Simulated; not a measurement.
# Ge4Ca2Be4, a composed functional: a self-consistent calculation at fixed positions

Program: an electronic-structure code (development build), plane waves with its own PAW datasets. The cell is strained, with displaced atoms. It was generated, and needn't be a real material.

## Input

Lengths are in Å, energies in eV and positions fractional. Keys for the starting density, mixing and convergence are left out.

```yaml
crystal:
  lattice:
    - [4.001895, -0.02913, -0.018356]
    - [-0.02913, 4.028268, 0.009687]
    - [-0.045297, 0.023905, 9.920347]
  atoms:
    - { symbol: Ge, position: [0.232639, 0.253298, 0.366491] }
    - { symbol: Ge, position: [0.754223, 0.744043, 0.621269] }
    - { symbol: Ca, position: [0.269376, 0.246003, 0.735347] }
    - { symbol: Ca, position: [0.736162, 0.740483, 0.24125] }
    - { symbol: Be, position: [0.262148, 0.223502, 0.11589] }
    - { symbol: Be, position: [0.776988, 0.753831, 0.885178] }
    - { symbol: Ge, position: [0.733898, 0.267006, 0.995056] }
    - { symbol: Ge, position: [0.237981, 0.749543, 0.00659] }
    - { symbol: Be, position: [0.755301, 0.220199, 0.493414] }
    - { symbol: Be, position: [0.245908, 0.75157, 0.495949] }
kpoints:
  mp_grid: { grid: [3, 3, 1], shift: [0, 0, 0] }
magnetization:
  spin_polarized: false
scf:
  occupations: { method: fermi_dirac }
hamiltonian:
  pseudopotentials: { kind: paw }
  xc:
    exchange: pbe
    correlation: pbe
    exx: { coeff: 0.15, omega: 0.268 }
basis:
  ecutwfc: 420
```

## Result

The hybrid ran on the mesh above. Its free energy and density were then corrected to a 5×5×2 mesh, by adding the change that a PBE run showed between the two meshes.

- Free energy: -21189.8909 eV per cell, -2118.9891 eV per atom (its zero depends on the PAW datasets)
- Valence electrons: 84
- k-points at the start of the run: 5
- Spin: not polarised

Electrons near each atom are the smooth valence density's integral over a sphere (radii in Å: Ge 1.40, Ca 1.40, Be 1.31). The spheres may overlap, only waves up to 11 Å⁻¹ are summed, and the values aren't ionic charges.

| Atom | Electrons |
|---|---|
| Ge 1 | 13.12 |
| Ge 2 | 13.15 |
| Ca 3 | 8.47 |
| Ca 4 | 8.51 |
| Be 5 | 2.14 |
| Be 6 | 2.09 |
| Ge 7 | 13.15 |
| Ge 8 | 13.17 |
| Be 9 | 1.91 |
| Be 10 | 1.89 |

Long-wave Fourier components of the smooth valence density, as its integral over the cell times exp(-iG·r), in electrons:

| h k l | d, Å | Re | Im |
|---|---|---|---|
| 0 0 1 | 9.920 | 6.88 | -1.02 |
| 0 0 2 | 4.960 | 10.7 | -2.42 |
| 0 1 0 | 4.028 | -1.71 | 0.09 |
| 1 0 0 | 4.002 | -0.05 | 0.06 |
| 0 1 1 | 3.738 | -3.79 | 0.74 |
| 0 1 -1 | 3.726 | 2.17 | 0.12 |
| 1 0 -1 | 3.723 | 3.30 | 1.12 |
| 1 0 1 | 3.699 | -5.74 | -0.52 |
| 0 0 3 | 3.307 | 33.7 | 1.45 |
| 0 1 2 | 3.134 | 18.9 | 1.56 |
| 1 0 -2 | 3.128 | -15.7 | 0.36 |
| 0 1 -2 | 3.120 | -20.3 | 1.51 |
| 1 0 2 | 3.101 | 17.4 | 2.48 |
| 1 -1 0 | 2.860 | 10.7 | -2.80 |

This state isn't known to be the ground state.
